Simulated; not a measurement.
# C4O4, a composed functional: a self-consistent calculation at fixed positions

Program: an electronic-structure code (development build), plane waves with its own PAW datasets. The cell is strained, with displaced atoms. It was generated, and needn't be a real material.

## Input

Lengths are in Å, energies in eV and positions fractional. Keys for the starting density, mixing and convergence are left out.

```yaml
crystal:
  lattice:
    - [5.58284607, -0.01133808, 0.01960332]
    - [-0.01133808, 5.66551316, -0.00391126]
    - [0.01960332, -0.00391126, 5.73571311]
  atoms:
    - { symbol: C, position: [0.94982182, 0.95469732, 0.97189221] }
    - { symbol: C, position: [0.5518095, 0.02926477, 0.47019056] }
    - { symbol: C, position: [0.44657597, 0.55494625, 0.0437487] }
    - { symbol: C, position: [0.04824468, 0.44582245, 0.54322109] }
    - { symbol: O, position: [0.07842904, 0.06801708, 0.06337127] }
    - { symbol: O, position: [0.43596435, 0.93199957, 0.56624251] }
    - { symbol: O, position: [0.57341886, 0.43056367, 0.92972841] }
    - { symbol: O, position: [0.94495946, 0.5779308, 0.43351023] }
kpoints:
  mp_grid: { grid: [3, 3, 3], shift: [0.0, 0.0, 0.5] }
magnetization:
  spin_polarized: false
scf:
  occupations: { method: fermi_dirac, width: 0.0429 }
  lower_state_search: "off"
hamiltonian:
  pseudopotentials: { kind: paw }
  xc:
    exchange: { pbe: { weight: 1.0, kappa: 0.969, mu: 0.257 } }
    correlation: pbe
basis:
  ecutwfc: 420
```

## Result

- Free energy: -3289.4255 eV per cell, -411.1782 eV per atom (its zero depends on the PAW datasets)
- Energy extrapolated to zero smearing: -3289.4255 eV per cell
- Valence electrons: 40
- k-points at the start of the run: 14
- Spin: not polarised

Electrons near each atom are the smooth valence density's integral over a sphere (radii in Å: C 1.06, O 0.95). The spheres may overlap, only waves up to 11 Å⁻¹ are summed, and the values aren't ionic charges.

| Atom | Electrons |
|---|---|
| C 1 | 4.94 |
| C 2 | 5.49 |
| C 3 | 4.40 |
| C 4 | 4.69 |
| O 5 | 6.07 |
| O 6 | 6.26 |
| O 7 | 5.87 |
| O 8 | 5.98 |

Long-wave Fourier components of the smooth valence density, as its integral over the cell times exp(-iG·r), in electrons:

| h k l | d, Å | Re | Im |
|---|---|---|---|
| 0 0 1 | 5.736 | -0.03 | 0.15 |
| 0 1 0 | 5.665 | 0.44 | 0.57 |
| 1 0 0 | 5.583 | 0.08 | -0.36 |
| 0 1 -1 | 4.033 | -0.62 | -4.46 |
| 0 1 1 | 4.028 | 0.39 | -4.74 |
| 1 0 1 | 4.014 | -0.30 | -4.90 |
| 1 0 -1 | 3.987 | 0.47 | 4.81 |
| 1 -1 0 | 3.985 | -0.33 | -3.78 |
| 1 1 0 | 3.969 | -0.49 | -4.06 |
| 1 -1 1 | 3.281 | 22.0 | -1.85 |
| 1 1 1 | 3.270 | 22.3 | 0.05 |
| 1 -1 -1 | 3.263 | 21.8 | 0.37 |
| 1 1 -1 | 3.257 | 21.6 | -1.53 |
| 0 0 2 | 2.868 | 18.5 | -0.40 |

This state isn't known to be the ground state.
